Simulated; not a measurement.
# Li16Br16, a composed functional: a self-consistent calculation at fixed positions

Program: an electronic-structure code (development build), plane waves with its own PAW datasets. The cell is a slab in vacuum. It was generated, and needn't be a real material.

## Input

Lengths are in Å, energies in eV and positions fractional. Keys for the starting density, mixing and convergence are left out.

```yaml
crystal:
  lattice:
    - [6.673811, 0.0, 0.0]
    - [0.008446, 6.682502, 0.0]
    - [0.0, 0.0, 32.53136789]
  atoms:
    - { symbol: Li, position: [0.761288, 0.258133, 0.30084672] }
    - { symbol: Li, position: [0.739717, 0.243518, 0.57211351] }
    - { symbol: Li, position: [0.256963, 0.752422, 0.30368298] }
    - { symbol: Li, position: [0.224907, 0.751803, 0.58018661] }
    - { symbol: Li, position: [0.233093, 0.250402, 0.30876463] }
    - { symbol: Li, position: [0.245185, 0.237072, 0.57429668] }
    - { symbol: Li, position: [0.743471, 0.730258, 0.30385838] }
    - { symbol: Li, position: [0.753794, 0.731902, 0.57171341] }
    - { symbol: Li, position: [0.263759, 0.749914, 0.44050535] }
    - { symbol: Li, position: [0.24604, 0.777073, 0.70881465] }
    - { symbol: Li, position: [0.759785, 0.260949, 0.4372011] }
    - { symbol: Li, position: [0.75096, 0.239264, 0.70596465] }
    - { symbol: Li, position: [0.733015, 0.763817, 0.44106468] }
    - { symbol: Li, position: [0.744125, 0.752755, 0.71189419] }
    - { symbol: Li, position: [0.266608, 0.262362, 0.43790754] }
    - { symbol: Li, position: [0.237261, 0.240638, 0.71156684] }
    - { symbol: Br, position: [0.995425, 0.023807, 0.26536162] }
    - { symbol: Br, position: [0.004636, 0.987614, 0.53102542] }
    - { symbol: Br, position: [0.516424, 0.520491, 0.26128628] }
    - { symbol: Br, position: [0.492326, 0.477821, 0.53270502] }
    - { symbol: Br, position: [0.506917, 0.493035, 0.40006226] }
    - { symbol: Br, position: [0.498887, 0.507894, 0.66283807] }
    - { symbol: Br, position: [0.000703, 0.018276, 0.3964541] }
    - { symbol: Br, position: [0.997529, 0.026275, 0.66439401] }
    - { symbol: Br, position: [0.997394, 0.485789, 0.46286722] }
    - { symbol: Br, position: [0.008215, 0.485351, 0.73783189] }
    - { symbol: Br, position: [0.500694, 0.024372, 0.46373774] }
    - { symbol: Br, position: [0.50758, 0.981145, 0.73871372] }
    - { symbol: Br, position: [0.51709, 0.01736, 0.33230417] }
    - { symbol: Br, position: [0.513976, 0.968642, 0.59669896] }
    - { symbol: Br, position: [0.995114, 0.507011, 0.329906] }
    - { symbol: Br, position: [0.011453, 0.505145, 0.59572579] }
kpoints:
  mp_grid: { grid: [3, 3, 1], shift: [0.5, 0.5, 0.0] }
magnetization:
  spin_polarized: false
scf:
  occupations: { method: fermi_dirac }
  lower_state_search: "off"
hamiltonian:
  pseudopotentials: { kind: paw }
  xc: { exchange: pbe, correlation: lda }
efield:
  axis: 3
  dipole_correction: true
basis:
  ecutwfc: 420
```

## Result

- Free energy: -48533.9256 eV per cell, -1516.6852 eV per atom (its zero depends on the PAW datasets)
- Energy extrapolated to zero smearing: -48533.9129 eV per cell
- Valence electrons: 160
- k-points at the start of the run: 5
- Spin: not polarised

Electrons near each atom are the smooth valence density's integral over a sphere (radii in Å: Li 1.40, Br 1.40). The spheres may overlap, only waves up to 11 Å⁻¹ are summed, and the values aren't ionic charges.

| Atom | Electrons |
|---|---|
| Li 1 | 2.72 |
| Li 2 | 2.57 |
| Li 3 | 2.51 |
| Li 4 | 2.82 |
| Li 5 | 2.61 |
| Li 6 | 2.58 |
| Li 7 | 2.70 |
| Li 8 | 2.72 |
| Li 9 | 2.51 |
| Li 10 | 2.55 |
| Li 11 | 2.80 |
| Li 12 | 2.56 |
| Li 13 | 2.55 |
| Li 14 | 2.59 |
| Li 15 | 2.76 |
| Li 16 | 2.61 |
| Br 17 | 6.12 |
| Br 18 | 6.12 |
| Br 19 | 6.10 |
| Br 20 | 6.13 |
| Br 21 | 6.15 |
| Br 22 | 6.09 |
| Br 23 | 6.12 |
| Br 24 | 6.12 |
| Br 25 | 6.20 |
| Br 26 | 6.15 |
| Br 27 | 6.21 |
| Br 28 | 6.17 |
| Br 29 | 6.17 |
| Br 30 | 6.20 |
| Br 31 | 6.21 |
| Br 32 | 6.23 |

Long-wave Fourier components of the smooth valence density, as its integral over the cell times exp(-iG·r), in electrons:

| h k l | d, Å | Re | Im |
|---|---|---|---|
| 0 0 1 | 32.531 | -94.5 | 0.06 |
| 0 0 2 | 16.266 | -10.7 | 1.22 |
| 0 0 3 | 10.844 | 29.7 | -0.63 |
| 0 0 4 | 8.133 | 12.4 | -2.54 |
| 0 1 0 | 6.683 | -0.06 | -2.53 |
| 1 0 0 | 6.674 | 0.25 | 1.71 |
| 0 1 1 | 6.546 | -1.65 | 3.09 |
| 0 1 -1 | 6.546 | 1.94 | 1.08 |
| 1 0 1 | 6.538 | 1.97 | -0.44 |
| 1 0 -1 | 6.538 | -1.82 | -0.48 |
| 0 0 5 | 6.506 | -17.2 | 2.34 |
| 0 1 2 | 6.181 | 2.14 | -0.99 |
| 0 1 -2 | 6.181 | -3.19 | -0.97 |
| 1 0 2 | 6.174 | -2.00 | -1.33 |

This state isn't known to be the ground state.
